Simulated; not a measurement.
# PbAs, r2SCAN: a self-consistent calculation at fixed positions

Program: an electronic-structure code (development build), plane waves with its own PAW datasets. The cell is a known structure type with other elements put in, at an estimated volume. It was generated, and needn't be a real material.

## Input

Lengths are in Å, energies in eV and positions fractional. Keys for the starting density, mixing and convergence are left out.

```yaml
crystal:
  lattice:
    - [0.0, 3.190788, 3.190788]
    - [3.190788, 0.0, 3.190788]
    - [3.190788, 3.190788, 0.0]
  atoms:
    - { symbol: Pb, position: [0.0, 0.0, 0.0] }
    - { symbol: As, position: [0.25, 0.25, 0.25] }
kpoints:
  mp_grid: { grid: [5, 5, 5], shift: [0.0, 0.0, 0.0] }
magnetization:
  spin_polarized: false
scf:
  occupations: { method: cold, width: 0.1973 }
  lower_state_search: "off"
hamiltonian:
  pseudopotentials: { kind: paw }
  xc: r2scan
basis:
  ecutwfc: 500
```

## Result

- Free energy: -16785.0314 eV per cell, -8392.5157 eV per atom (its zero depends on the PAW datasets)
- Energy extrapolated to zero smearing: -16785.0256 eV per cell
- Valence electrons: 29
- k-points at the start of the run: 10
- Spin: not polarised

Electrons near each atom are the smooth valence density's integral over a sphere (radii in Å: Pb 1.40, As 1.40). The spheres may overlap, only waves up to 11 Å⁻¹ are summed, and the values aren't ionic charges.

| Atom | Electrons |
|---|---|
| Pb 1 | 12.05 |
| As 2 | 14.04 |

Long-wave Fourier components of the smooth valence density, as its integral over the cell times exp(-iG·r), in electrons:

| h k l | d, Å | Re | Im |
|---|---|---|---|
| 0 0 1 | 3.684 | 8.97 | -11.4 |
| 0 1 0 | 3.684 | 8.97 | -11.4 |
| 1 0 0 | 3.684 | 8.97 | -11.4 |
| 1 1 1 | 3.684 | 8.97 | 11.4 |
| 0 1 1 | 3.191 | -2.50 | 0.00 |
| 1 0 1 | 3.191 | -2.50 | 0.00 |
| 1 1 0 | 3.191 | -2.50 | 0.00 |
| 0 1 -1 | 2.256 | 13.2 | 0.00 |
| 1 0 -1 | 2.256 | 13.2 | 0.00 |
| 1 1 2 | 2.256 | 13.2 | 0.00 |
| 1 2 1 | 2.256 | 13.2 | 0.00 |
| 1 -1 0 | 2.256 | 13.2 | 0.00 |
| 2 1 1 | 2.256 | 13.2 | 0.00 |
| 0 1 2 | 1.924 | 3.96 | 6.81 |

This state isn't known to be the ground state.
